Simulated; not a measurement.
# BPrPd3, PBE: a self-consistent calculation at fixed positions

Program: an electronic-structure code (development build), plane waves with its own PAW datasets. The cell is strained, with displaced atoms. It was generated, and needn't be a real material.

## Input

Lengths are in Å, energies in eV and positions fractional. Keys for the starting density, mixing and convergence are left out.

```yaml
crystal:
  lattice:
    - [4.219129, 0.061715, -0.037396]
    - [0.061715, 4.262038, 0.046608]
    - [-0.037396, 0.046608, 4.244551]
  atoms:
    - { symbol: B, position: [0.468589, 0.504426, 0.477561] }
    - { symbol: Pr, position: [0.986705, 0.009285, 0.015693] }
    - { symbol: Pd, position: [0.985713, 0.520621, 0.519023] }
    - { symbol: Pd, position: [0.495814, 0.006101, 0.491598] }
    - { symbol: Pd, position: [0.500042, 0.495584, 0.006244] }
kpoints:
  mp_grid: { grid: [4, 4, 4], shift: [0.0, 0.5, 0.0] }
magnetization:
  spin_polarized: true
scf:
  occupations: { method: methfessel_paxton, width: 0.0982 }
hamiltonian:
  pseudopotentials: { kind: paw }
  xc: pbe
basis:
  ecutwfc: 420
```

## Result

- Free energy: -28011.1777 eV per cell, -5602.2355 eV per atom (its zero depends on the PAW datasets)
- Energy extrapolated to zero smearing: -28011.1774 eV per cell
- Valence electrons: 70
- k-points at the start of the run: 32
- Spin: collinear
- Total spin moment of the cell: about 2.0 μB

Electrons near each atom are the smooth valence density's integral over a sphere (radii in Å: B 1.15, Pr 1.40, Pd 1.40). The spheres may overlap, only waves up to 11 Å⁻¹ are summed, and the values aren't ionic charges. The spin moments are the program's own, from other spheres that don't overlap.

| Atom | Electrons | Spin moment, μB |
|---|---|---|
| B 1 | 3.26 | -0.02 |
| Pr 2 | 10.56 | 2.05 |
| Pd 3 | 17.59 | -0.04 |
| Pd 4 | 17.57 | -0.03 |
| Pd 5 | 17.60 | -0.04 |

Long-wave Fourier components of the smooth valence density, as its integral over the cell times exp(-iG·r), in electrons:

| h k l | d, Å | Re | Im |
|---|---|---|---|
| 0 1 0 | 4.260 | -8.00 | 0.48 |
| 0 0 1 | 4.243 | -8.01 | -0.73 |
| 1 0 0 | 4.217 | -8.14 | 1.19 |
| 1 1 0 | 3.042 | -4.68 | 1.34 |
| 0 1 1 | 3.040 | -5.11 | -3.67 |
| 1 0 -1 | 3.019 | -4.52 | -2.10 |
| 0 1 -1 | 2.973 | -4.64 | 0.14 |
| 1 0 1 | 2.964 | -4.80 | 2.12 |
| 1 -1 0 | 2.954 | -4.49 | -2.48 |
| 1 1 1 | 2.476 | 32.2 | -1.88 |
| 1 1 -1 | 2.469 | 32.1 | 1.27 |
| 1 -1 -1 | 2.457 | 31.4 | 4.32 |
| 1 -1 1 | 2.393 | 30.9 | 1.22 |
| 0 2 0 | 2.130 | 27.4 | -2.61 |

This state isn't known to be the ground state. An open f shell has many self-consistent states, and a run often ends in a higher one.
